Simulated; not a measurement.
# Sr2CuCl2O2, PBEsol +U with spin-orbit coupling: a self-consistent calculation at fixed positions

Program: an electronic-structure code (development build), plane waves with its own PAW datasets. The cell is a crystal's, with a point defect. It was generated, and needn't be a real material. It carries a charge of -2 e.

## Input

Lengths are in Å, energies in eV and positions fractional. Keys for the starting density, mixing and convergence are left out.

```yaml
crystal:
  lattice:
    - [0.010147, 3.937988, -0.005149]
    - [3.962913, 0.010147, -0.014954]
    - [2.015909, 1.984183, -7.746913]
  atoms:
    - { symbol: Sr, position: [0.465049, 0.420632, 0.206437] }
    - { symbol: Sr, position: [0.563296, 0.553779, 0.7832] }
    - { symbol: Cu, position: [0.061681, 0.020557, 0.976991], spin: 1, spin_axis: [0.24444, 0.24059, -0.93934] }
    - { symbol: Cl, position: [0.507687, 0.956063, 0.969214] }
    - { symbol: O, position: [0.098225, 0.471458, 0.024393] }
    - { symbol: Cl, position: [0.209286, 0.203202, 0.642838] }
    - { symbol: O, position: [0.78584, 0.805362, 0.35013] }
kpoints:
  mp_grid: { grid: [5, 5, 3], shift: [0.5, 0.0, 0.0] }
magnetization:
  noncollinear: true
  spin_orbit: true
scf:
  occupations: { method: fermi_dirac }
hamiltonian:
  pseudopotentials: { kind: paw_fr }
  xc: pbesol
  hubbard:
    projectors: all-electron-ortho-atomic
    sites: [{ species: Cu, l: d, u_eff: 5.06 }]
total_charge: -2
basis:
  ecutwfc: 420
```

## Result

- Free energy: -16798.1996 eV per cell, -2399.7428 eV per atom (its zero depends on the PAW datasets)
- Energy extrapolated to zero smearing: -16798.1522 eV per cell
- Valence electrons: 67
- k-points at the start of the run: 75
- Spin: spinor wavefunctions, with every site's spin moment under 0.01 μB

Electrons near each atom are the smooth valence density's integral over a sphere (radii in Å: Sr 1.40, Cu 1.40, Cl 1.28, O 0.95). The spheres may overlap, only waves up to 11 Å⁻¹ are summed, and the values aren't ionic charges.

| Atom | Electrons |
|---|---|
| Sr 1 | 8.37 |
| Sr 2 | 8.64 |
| Cu 3 | 20.17 |
| Cl 4 | 7.47 |
| O 5 | 5.78 |
| Cl 6 | 6.39 |
| O 7 | 5.49 |

Eigenvalues of the Hubbard occupation matrices (spin and orbital together):

- Cu 3 3d: 0.96 0.96 0.98 0.98 0.98 0.98 0.99 0.99 0.99 0.99

Long-wave Fourier components of the smooth valence density, as the integral over the cell of the density times exp(-iG·r), in electrons:

| h k l | d, Å | Re | Im |
|---|---|---|---|
| 0 0 1 | 7.737 | 26.6 | 3.22 |
| 0 0 2 | 3.868 | 11.2 | 4.64 |
| 0 1 1 | 3.846 | 13.2 | 0.77 |
| 0 1 0 | 3.832 | 7.37 | -2.06 |
| 1 0 1 | 3.819 | 14.6 | -8.06 |
| 1 0 0 | 3.814 | 5.35 | -7.07 |
| 0 1 2 | 3.154 | 10.6 | 6.16 |
| 1 0 2 | 3.134 | 12.5 | -7.13 |
| 0 1 -1 | 3.131 | 7.25 | -5.07 |
| 1 0 -1 | 3.126 | 6.19 | -9.12 |
| 1 1 1 | 2.800 | 20.7 | -3.40 |
| 1 -1 0 | 2.786 | 23.4 | -0.52 |
| 1 1 2 | 2.639 | 3.25 | -3.43 |
| 1 1 0 | 2.627 | 5.39 | -5.00 |

This state isn't known to be the ground state.
